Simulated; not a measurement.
# Bi2O4ClEu, PBE with spin-orbit coupling: a self-consistent calculation at fixed positions

Program: an electronic-structure code (development build), plane waves with its own PAW datasets. The cell is strained, with displaced atoms. It was generated, and needn't be a real material.

## Input

Lengths are in Å, energies in eV and positions fractional. Keys for the starting density, mixing and convergence are left out.

```yaml
crystal:
  lattice:
    - [3.876372, -0.005716, 0.004011]
    - [-0.005716, 3.889864, 0.003672]
    - [0.009232, 0.008451, 8.913469]
  atoms:
    - { symbol: Bi, position: [0.49965, 0.416083, 0.715285] }
    - { symbol: Bi, position: [0.49179, 0.571901, 0.295579] }
    - { symbol: O, position: [0.500975, 0.066627, 0.84756] }
    - { symbol: O, position: [0.096969, 0.472292, 0.849888] }
    - { symbol: O, position: [0.536357, 0.043435, 0.17018] }
    - { symbol: O, position: [0.017354, 0.483626, 0.141192] }
    - { symbol: Cl, position: [0.957298, 0.985386, 0.486448] }
    - { symbol: Eu, position: [0.912878, 0.942514, 0.014408], spin: 7, spin_axis: [1.0, -0.00147, 0.00103] }
kpoints:
  mp_grid: { grid: [5, 5, 2], shift: [0.5, 0.0, 0.5] }
magnetization:
  noncollinear: true
  spin_orbit: true
scf:
  occupations: { method: fermi_dirac }
hamiltonian:
  pseudopotentials: { kind: paw_fr }
  xc: pbe
basis:
  ecutwfc: 420
```

## Result

- Free energy: -37002.0900 eV per cell, -4625.2612 eV per atom (its zero depends on the PAW datasets)
- Energy extrapolated to zero smearing: -37002.0007 eV per cell
- Valence electrons: 78
- k-points at the start of the run: 50
- Spin: spinor wavefunctions
- Total spin moment of the cell: about (4.1, 4.2, 0.9) μB

Electrons near each atom are the smooth valence density's integral over a sphere (radii in Å: Bi 1.40, O 0.95, Cl 1.28, Eu 1.40). The spheres may overlap, only waves up to 11 Å⁻¹ are summed, and the values aren't ionic charges. The spin moments are the program's own, under a smooth weight round each atom that overlaps its neighbours', so an atom can show some of a neighbour's spin and they needn't add up to the total.

| Atom | Electrons | Spin moment (x, y, z), μB |
|---|---|---|
| Bi 1 | 13.39 | 0.00, 0.00, 0.00 |
| Bi 2 | 12.70 | 0.00, 0.00, 0.00 |
| O 3 | 5.86 | 0.02, 0.03, 0.01 |
| O 4 | 5.69 | -0.01, -0.01, 0.00 |
| O 5 | 5.73 | 0.09, 0.09, 0.02 |
| O 6 | 5.66 | 0.06, 0.06, 0.01 |
| Cl 7 | 6.21 | 0.00, 0.00, 0.00 |
| Eu 8 | 15.02 | 4.00, 4.04, 0.85 |

Long-wave Fourier components of the smooth valence density, as the integral over the cell of the density times exp(-iG·r), in electrons:

| h k l | d, Å | Re | Im |
|---|---|---|---|
| 0 0 1 | 8.913 | 15.6 | -1.84 |
| 0 0 2 | 4.457 | -8.62 | 0.24 |
| 0 1 0 | 3.890 | -2.23 | -0.96 |
| 1 0 0 | 3.876 | -5.81 | 4.52 |
| 0 1 1 | 3.568 | 18.5 | -1.11 |
| 0 1 -1 | 3.563 | -0.31 | 2.48 |
| 1 0 1 | 3.558 | 13.3 | 1.43 |
| 1 0 -1 | 3.552 | 7.27 | 4.93 |
| 0 0 3 | 2.971 | -0.60 | -3.70 |
| 0 1 2 | 2.933 | 20.5 | 4.35 |
| 0 1 -2 | 2.928 | 24.2 | 7.26 |
| 1 0 2 | 2.928 | 30.0 | 3.18 |
| 1 0 -2 | 2.922 | 22.4 | 9.45 |
| 1 -1 0 | 2.750 | 8.83 | 4.06 |

This state isn't known to be the ground state.
